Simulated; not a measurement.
# Er4Ge8Ni4O, PBE: a self-consistent calculation at fixed positions

Program: an electronic-structure code (development build), plane waves with its own PAW datasets. The cell is a crystal's, with a point defect. It was generated, and needn't be a real material.

## Input

Lengths are in Å, energies in eV and positions fractional. Keys for the starting density, mixing and convergence are left out.

```yaml
crystal:
  lattice:
    - [-0.100591, 8.5438, -0.048675]
    - [4.159564, -0.049091, 0.008839]
    - [2.012576, 4.292799, -8.340393]
  atoms:
    - { symbol: Er, position: [0.698098, 0.209873, 0.592346] }
    - { symbol: Er, position: [0.300388, 0.790493, 0.405966] }
    - { symbol: Er, position: [0.263272, 0.004998, 0.998376] }
    - { symbol: Er, position: [0.741707, 0.996778, 0.007279] }
    - { symbol: Ge, position: [0.348925, 0.203601, 0.607038] }
    - { symbol: Ge, position: [0.04627, 0.189876, 0.610469] }
    - { symbol: Ge, position: [0.648386, 0.803896, 0.394533] }
    - { symbol: Ge, position: [0.960142, 0.817838, 0.392479] }
    - { symbol: Ge, position: [0.923028, 0.43972, 0.154146] }
    - { symbol: Ge, position: [0.080911, 0.600496, 0.834457] }
    - { symbol: Ge, position: [0.584556, 0.591576, 0.837284] }
    - { symbol: Ge, position: [0.416982, 0.437463, 0.147493] }
    - { symbol: Ni, position: [0.595978, 0.346302, 0.301459] }
    - { symbol: Ni, position: [0.09716, 0.345127, 0.300136] }
    - { symbol: Ni, position: [0.404798, 0.647983, 0.707828] }
    - { symbol: Ni, position: [0.902812, 0.655623, 0.707926] }
    - { symbol: O, position: [0.938533, 0.027044, 0.151608] }
kpoints:
  mp_grid: { grid: [3, 5, 2], shift: [0.5, 0.5, 0.5] }
magnetization:
  spin_polarized: false
scf:
  occupations: { method: fermi_dirac }
  lower_state_search: "off"
hamiltonian:
  pseudopotentials: { kind: paw }
  xc: pbe
basis:
  ecutwfc: 420
```

## Result

- Free energy: -106639.3772 eV per cell, -6272.9045 eV per atom (its zero depends on the PAW datasets)
- Energy extrapolated to zero smearing: -106638.2261 eV per cell
- Valence electrons: 278
- k-points at the start of the run: 15
- Spin: not polarised

Electrons near each atom are the smooth valence density's integral over a sphere (radii in Å: Er 1.40, Ge 1.40, Ni 1.38, O 0.95). The spheres may overlap, only waves up to 11 Å⁻¹ are summed, and the values aren't ionic charges.

| Atom | Electrons |
|---|---|
| Er 1 | 20.11 |
| Er 2 | 20.10 |
| Er 3 | 19.97 |
| Er 4 | 19.94 |
| Ge 5 | 13.13 |
| Ge 6 | 13.13 |
| Ge 7 | 13.11 |
| Ge 8 | 13.13 |
| Ge 9 | 13.66 |
| Ge 10 | 12.98 |
| Ge 11 | 13.14 |
| Ge 12 | 13.09 |
| Ni 13 | 17.85 |
| Ni 14 | 17.88 |
| Ni 15 | 17.87 |
| Ni 16 | 17.89 |
| O 17 | 5.75 |

Long-wave Fourier components of the smooth valence density, as its integral over the cell times exp(-iG·r), in electrons:

| h k l | d, Å | Re | Im |
|---|---|---|---|
| 0 0 1 | 8.320 | -22.0 | -3.56 |
| 1 0 1 | 7.633 | 1.75 | -3.25 |
| 1 0 0 | 7.565 | -0.42 | 1.40 |
| 1 0 2 | 4.676 | 1.61 | -5.10 |
| 1 0 -1 | 4.628 | 4.30 | 5.32 |
| 2 0 1 | 4.271 | -26.9 | 4.56 |
| 0 0 2 | 4.160 | -13.4 | -4.75 |
| 0 1 0 | 4.038 | -10.9 | 2.59 |
| 0 1 1 | 4.031 | -15.9 | -2.32 |
| 2 0 2 | 3.817 | -9.91 | -1.36 |
| 2 0 0 | 3.783 | -0.01 | 2.90 |
| 1 -1 0 | 3.774 | -2.73 | 2.24 |
| 1 1 1 | 3.705 | -8.60 | -3.13 |
| 1 -1 1 | 3.448 | 13.1 | -0.67 |

This state isn't known to be the ground state.
